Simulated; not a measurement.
# Na2CdPbGe, r2SCAN: a self-consistent calculation at fixed positions

Program: an electronic-structure code (development build), plane waves with its own PAW datasets. The cell is a crystal's, with a point defect. It was generated, and needn't be a real material.

## Input

Lengths are in Å, energies in eV and positions fractional. Keys for the starting density, mixing and convergence are left out.

```yaml
crystal:
  lattice:
    - [0.122988, 3.900495, 3.964901]
    - [4.12457, 0.026579, 4.061309]
    - [4.085889, 3.958223, 0.06526]
  atoms:
    - { symbol: Na, position: [0.508189, 0.516559, 0.496736] }
    - { symbol: Cd, position: [0.741302, 0.72107, 0.777213] }
    - { symbol: Pb, position: [0.023392, 0.96886, 0.016131] }
    - { symbol: Na, position: [0.256035, 0.205258, 0.265876] }
    - { symbol: Ge, position: [0.910057, 0.358731, 0.667646] }
kpoints:
  mp_grid: { grid: [4, 4, 4], shift: [0.0, 0.5, 0.0] }
magnetization:
  spin_polarized: false
scf:
  occupations: { method: fermi_dirac }
  lower_state_search: "off"
hamiltonian:
  pseudopotentials: { kind: paw }
  xc: r2scan
basis:
  ecutwfc: 500
```

## Result

- Free energy: -27464.5169 eV per cell, -5492.9034 eV per atom (its zero depends on the PAW datasets)
- Energy extrapolated to zero smearing: -27464.4958 eV per cell
- Valence electrons: 66
- k-points at the start of the run: 32
- Spin: not polarised

Electrons near each atom are the smooth valence density's integral over a sphere (radii in Å: Na 1.40, Cd 1.40, Pb 1.40, Ge 1.40). The spheres may overlap, only waves up to 11 Å⁻¹ are summed, and the values aren't ionic charges.

| Atom | Electrons |
|---|---|
| Na 1 | 8.35 |
| Cd 2 | 19.04 |
| Pb 3 | 12.37 |
| Na 4 | 8.39 |
| Ge 5 | 13.96 |

Long-wave Fourier components of the smooth valence density, as its integral over the cell times exp(-iG·r), in electrons:

| h k l | d, Å | Re | Im |
|---|---|---|---|
| 1 1 1 | 4.675 | 13.9 | -3.99 |
| 0 1 0 | 4.634 | -5.71 | 2.78 |
| 0 0 1 | 4.577 | -1.00 | 17.8 |
| 1 0 0 | 4.489 | 11.4 | 14.0 |
| 0 1 1 | 4.041 | 5.09 | -2.97 |
| 1 1 0 | 3.978 | -6.88 | -17.2 |
| 1 0 1 | 3.915 | -16.2 | 5.36 |
| 1 2 1 | 2.894 | 29.5 | -3.81 |
| 1 1 2 | 2.842 | 25.2 | 2.77 |
| 0 1 -1 | 2.802 | 27.6 | 16.9 |
| 1 -1 0 | 2.782 | 22.8 | -2.71 |
| 1 0 -1 | 2.779 | 32.5 | -6.78 |
| 2 1 1 | 2.779 | 37.2 | 7.25 |
| 1 2 2 | 2.466 | 9.18 | 9.23 |

This state isn't known to be the ground state.
